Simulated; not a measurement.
# Ge4Ag4La4, a composed functional: a self-consistent calculation at fixed positions

Program: an electronic-structure code (development build), plane waves with its own PAW datasets. The cell is strained, with displaced atoms. It was generated, and needn't be a real material.

## Input

Lengths are in Å, energies in eV and positions fractional. Keys for the starting density, mixing and convergence are left out.

```yaml
crystal:
  lattice:
    - [6.90661, 3.937215, 0.006432]
    - [-2.332306, 3.989354, -0.080413]
    - [2.362371, 3.845866, 7.918756]
  atoms:
    - { symbol: Ge, position: [0.43489, 0.765567, 0.459647] }
    - { symbol: Ge, position: [0.942974, 0.271481, 0.456281] }
    - { symbol: Ge, position: [0.351576, 0.017759, 0.956758] }
    - { symbol: Ge, position: [0.852998, 0.52218, 0.958712] }
    - { symbol: Ag, position: [0.166517, 0.510656, 0.009346] }
    - { symbol: Ag, position: [0.672076, 0.017342, 0.000683] }
    - { symbol: Ag, position: [0.078158, 0.745049, 0.500064] }
    - { symbol: Ag, position: [0.581853, 0.240897, 0.506962] }
    - { symbol: La, position: [0.374036, 0.374056, 0.244554] }
    - { symbol: La, position: [0.870769, 0.881232, 0.249184] }
    - { symbol: La, position: [0.131271, 0.115678, 0.750774] }
    - { symbol: La, position: [0.628541, 0.635228, 0.74543] }
kpoints:
  mp_grid: { grid: [3, 4, 3], shift: [0.0, 0.0, 0.0] }
magnetization:
  spin_polarized: false
scf:
  occupations: { method: cold, width: 0.0111 }
  lower_state_search: "off"
hamiltonian:
  pseudopotentials: { kind: paw }
  xc: { exchange: r2scan, correlation: pbesol }
basis:
  ecutwfc: 500
```

## Result

- Free energy: -72790.7676 eV per cell, -6065.8973 eV per atom (its zero depends on the PAW datasets)
- Energy extrapolated to zero smearing: -72790.7675 eV per cell
- Valence electrons: 176
- k-points at the start of the run: 19
- Spin: not polarised

Electrons near each atom are the smooth valence density's integral over a sphere (radii in Å: Ge 1.40, Ag 1.40, La 1.40). The spheres may overlap, only waves up to 11 Å⁻¹ are summed, and the values aren't ionic charges.

| Atom | Electrons |
|---|---|
| Ge 1 | 13.02 |
| Ge 2 | 13.05 |
| Ge 3 | 13.04 |
| Ge 4 | 13.04 |
| Ag 5 | 18.20 |
| Ag 6 | 18.20 |
| Ag 7 | 18.21 |
| Ag 8 | 18.18 |
| La 9 | 8.14 |
| La 10 | 8.15 |
| La 11 | 8.16 |
| La 12 | 8.15 |

Long-wave Fourier components of the smooth valence density, as the integral over the cell of the density times exp(-iG·r), in electrons:

| h k l | d, Å | Re | Im |
|---|---|---|---|
| 0 0 1 | 7.952 | 0.12 | -0.30 |
| 1 0 1 | 7.114 | -0.59 | -1.34 |
| 1 0 0 | 7.107 | 0.83 | -0.01 |
| 0 1 0 | 4.478 | 0.75 | 0.10 |
| 1 0 2 | 4.413 | 0.52 | 1.42 |
| 1 0 -1 | 4.408 | 1.05 | 1.55 |
| 0 1 1 | 4.395 | -0.35 | 0.75 |
| 1 -1 0 | 4.013 | -30.8 | -0.52 |
| 0 0 2 | 3.976 | 74.7 | 18.9 |
| 1 1 1 | 3.975 | -24.0 | 0.81 |
| 2 0 1 | 3.975 | -32.0 | 0.60 |
| 1 -1 1 | 3.628 | 10.6 | 11.5 |
| 1 1 0 | 3.598 | -8.73 | 15.2 |
| 2 0 2 | 3.557 | -11.1 | -12.2 |

This state isn't known to be the ground state.
